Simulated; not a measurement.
# Tm4Br4, PBE: a self-consistent calculation at fixed positions

Program: an electronic-structure code (development build), plane waves with its own PAW datasets. The cell is a known structure type with other elements put in, at an estimated volume. It was generated, and needn't be a real material.

## Input

Lengths are in Å, energies in eV and positions fractional. Keys for the starting density, mixing and convergence are left out.

```yaml
crystal:
  lattice:
    - [-3.58003182, 3.58003182, 4.77268744]
    - [3.58003182, -3.58003182, 4.77268744]
    - [3.58003182, 3.58003182, -4.77268744]
  atoms:
    - { symbol: Tm, position: [0.0, 0.0, 0.0], spin: 2.0 }
    - { symbol: Tm, position: [0.0, 0.5, 0.0], spin: 2.0 }
    - { symbol: Tm, position: [0.5, 0.0, 0.5], spin: 2.0 }
    - { symbol: Tm, position: [0.0, 0.0, 0.5], spin: 2.0 }
    - { symbol: Br, position: [0.43, 0.18, 0.25] }
    - { symbol: Br, position: [0.18, 0.43, 0.75] }
    - { symbol: Br, position: [0.57, 0.82, 0.75] }
    - { symbol: Br, position: [0.82, 0.57, 0.25] }
kpoints:
  mp_grid: { grid: [3, 3, 4], shift: [0.0, 0.0, 0.5] }
magnetization:
  spin_polarized: true
scf:
  occupations: { method: fermi_dirac, width: 0.0315 }
hamiltonian:
  pseudopotentials: { kind: paw }
  xc: pbe
basis:
  ecutwfc: 420
```

## Result

- Free energy: -62783.3562 eV per cell, -7847.9195 eV per atom (its zero depends on the PAW datasets)
- Energy extrapolated to zero smearing: -62783.3216 eV per cell
- Valence electrons: 120
- k-points at the start of the run: 12
- Spin: collinear
- Total spin moment of the cell: about 4.1 μB

Electrons near each atom are the smooth valence density's integral over a sphere (radii in Å: Tm 1.40, Br 1.40). The spheres may overlap, only waves up to 11 Å⁻¹ are summed, and the values aren't ionic charges. The spin moments are the program's own, from other spheres that don't overlap.

| Atom | Electrons | Spin moment, μB |
|---|---|---|
| Tm 1 | 21.12 | 1.14 |
| Tm 2 | 21.12 | 1.14 |
| Tm 3 | 21.12 | 1.14 |
| Tm 4 | 21.12 | 1.14 |
| Br 5 | 6.30 | 0.00 |
| Br 6 | 6.30 | 0.00 |
| Br 7 | 6.30 | 0.00 |
| Br 8 | 6.30 | 0.00 |

Long-wave Fourier components of the smooth valence density, as its integral over the cell times exp(-iG·r), in electrons:

| h k l | d, Å | Re | Im |
|---|---|---|---|
| 0 1 0 | 5.728 | 35.3 | 0.00 |
| 0 1 -1 | 5.728 | -35.3 | 0.00 |
| 1 0 0 | 5.728 | 35.3 | 0.00 |
| 1 0 -1 | 5.728 | 35.3 | 0.00 |
| 1 -1 1 | 3.580 | -15.8 | 0.00 |
| 1 -1 -1 | 3.580 | 15.8 | 0.00 |
| 2 0 -1 | 3.473 | -11.1 | 0.00 |
| 0 2 -1 | 3.473 | 11.1 | 0.00 |
| 1 1 0 | 3.473 | -11.1 | 0.00 |
| 1 1 -2 | 3.473 | 11.1 | 0.00 |
| 1 0 1 | 3.036 | 34.5 | 0.00 |
| 1 0 -2 | 3.036 | 34.5 | 0.00 |
| 1 -2 0 | 3.036 | 34.5 | 0.00 |
| 2 -1 0 | 3.036 | 34.5 | 0.00 |

This state isn't known to be the ground state. An open f shell has many self-consistent states, and a run often ends in a higher one.
